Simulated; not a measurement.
# Zn3Ga, revPBE: a self-consistent calculation at fixed positions

Program: an electronic-structure code (development build), plane waves with its own PAW datasets. The cell is a known structure type with other elements put in, then strained and with its atoms displaced. It was generated, and needn't be a real material.

## Input

Lengths are in Å, energies in eV and positions fractional. Keys for the starting density, mixing and convergence are left out.

```yaml
crystal:
  lattice:
    - [3.925378, 0.087695, -0.079706]
    - [0.087695, 3.901887, 0.091815]
    - [-0.079706, 0.091815, 3.927368]
  atoms:
    - { symbol: Zn, position: [0.993078, 0.502078, 0.48402] }
    - { symbol: Zn, position: [0.510382, 0.00953, 0.507963] }
    - { symbol: Zn, position: [0.502324, 0.493517, 0.997979] }
    - { symbol: Ga, position: [0.003993, 0.984375, 0.987025] }
kpoints:
  mp_grid: { grid: [5, 5, 5], shift: [0.0, 0.5, 0.0] }
magnetization:
  spin_polarized: false
scf:
  occupations: { method: fermi_dirac, width: 0.0267 }
  lower_state_search: "off"
hamiltonian:
  pseudopotentials: { kind: paw }
  xc: revpbe
basis:
  ecutwfc: 420
```

## Result

- Free energy: -13755.3821 eV per cell, -3438.8455 eV per atom (its zero depends on the PAW datasets)
- Energy extrapolated to zero smearing: -13755.3805 eV per cell
- Valence electrons: 49
- k-points at the start of the run: 63
- Spin: not polarised

Electrons near each atom are the smooth valence density's integral over a sphere (radii in Å: Zn 1.40, Ga 1.40). The spheres may overlap, only waves up to 11 Å⁻¹ are summed, and the values aren't ionic charges.

| Atom | Electrons |
|---|---|
| Zn 1 | 11.32 |
| Zn 2 | 11.33 |
| Zn 3 | 11.33 |
| Ga 4 | 12.08 |

Long-wave Fourier components of the smooth valence density, as its integral over the cell times exp(-iG·r), in electrons:

| h k l | d, Å | Re | Im |
|---|---|---|---|
| 0 0 1 | 3.921 | 0.77 | 0.48 |
| 1 0 0 | 3.920 | 0.75 | 0.93 |
| 0 1 0 | 3.896 | 0.69 | 0.17 |
| 0 1 1 | 2.833 | 0.52 | 2.75 |
| 1 0 -1 | 2.833 | 0.59 | -0.37 |
| 1 1 0 | 2.829 | 0.68 | 1.63 |
| 1 0 1 | 2.716 | 0.64 | -1.56 |
| 1 -1 0 | 2.701 | 0.56 | -1.90 |
| 0 1 -1 | 2.699 | 0.57 | -0.90 |
| 1 1 1 | 2.300 | 28.7 | 1.14 |
| 1 -1 -1 | 2.293 | 28.7 | -2.03 |
| 1 1 -1 | 2.289 | 28.8 | -0.99 |
| 1 -1 1 | 2.162 | 27.4 | 0.09 |
| 0 0 2 | 1.961 | 25.3 | 1.88 |

This state isn't known to be the ground state.
